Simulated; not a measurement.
# La2Fe2As2O2, a composed functional: a self-consistent calculation at fixed positions

Program: an electronic-structure code (development build), plane waves with its own PAW datasets. The cell is strained, with displaced atoms. It was generated, and needn't be a real material.

## Input

Lengths are in Å, energies in eV and positions fractional. Keys for the starting density, mixing and convergence are left out.

```yaml
crystal:
  lattice:
    - [4.05631, -0.023035, 0.003058]
    - [-0.023035, 4.067967, 0.003571]
    - [0.006625, 0.007736, 8.831314]
  atoms:
    - { symbol: La, position: [0.245646, 0.217017, 0.131791] }
    - { symbol: La, position: [0.688544, 0.747409, 0.871557] }
    - { symbol: Fe, position: [0.737695, 0.257923, 0.50672] }
    - { symbol: Fe, position: [0.232884, 0.759451, 0.49348] }
    - { symbol: As, position: [0.231307, 0.313175, 0.644692] }
    - { symbol: As, position: [0.776246, 0.759727, 0.35065] }
    - { symbol: O, position: [0.758424, 0.261854, 0.000426] }
    - { symbol: O, position: [0.237539, 0.75918, 0.013665] }
kpoints:
  mp_grid: { grid: [5, 5, 2], shift: [0.5, 0.0, 0.5] }
magnetization:
  spin_polarized: false
scf:
  occupations: { method: fermi_dirac }
  lower_state_search: "off"
hamiltonian:
  pseudopotentials: { kind: paw }
  xc: { exchange: r2scan, correlation: pbe }
basis:
  ecutwfc: 500
```

## Result

- Free energy: -32372.3589 eV per cell, -4046.5449 eV per atom (its zero depends on the PAW datasets)
- Energy extrapolated to zero smearing: -32372.2944 eV per cell
- Valence electrons: 96
- k-points at the start of the run: 25
- Spin: not polarised

Electrons near each atom are the smooth valence density's integral over a sphere (radii in Å: La 1.40, Fe 1.40, As 1.40, O 0.95). The spheres may overlap, only waves up to 11 Å⁻¹ are summed, and the values aren't ionic charges.

| Atom | Electrons |
|---|---|
| La 1 | 8.37 |
| La 2 | 8.29 |
| Fe 3 | 15.73 |
| Fe 4 | 15.85 |
| As 5 | 14.39 |
| As 6 | 14.35 |
| O 7 | 5.80 |
| O 8 | 5.84 |

Long-wave Fourier components of the smooth valence density, as its integral over the cell times exp(-iG·r), in electrons:

| h k l | d, Å | Re | Im |
|---|---|---|---|
| 0 0 1 | 8.831 | -23.1 | -0.90 |
| 0 0 2 | 4.416 | 30.1 | -1.20 |
| 0 1 0 | 4.068 | -2.71 | 1.00 |
| 1 0 0 | 4.056 | 2.34 | -0.48 |
| 0 1 1 | 3.697 | 13.9 | -5.17 |
| 0 1 -1 | 3.692 | -8.37 | 4.88 |
| 1 0 1 | 3.688 | 5.94 | -2.06 |
| 1 0 -1 | 3.684 | -11.9 | 2.28 |
| 0 1 2 | 2.994 | -26.9 | 2.87 |
| 1 0 2 | 2.989 | -25.4 | -1.31 |
| 0 1 -2 | 2.989 | 28.3 | -4.16 |
| 1 0 -2 | 2.985 | 25.8 | 0.81 |
| 0 0 3 | 2.944 | -0.96 | -0.15 |
| 1 -1 0 | 2.889 | -5.53 | 0.54 |

This state isn't known to be the ground state.
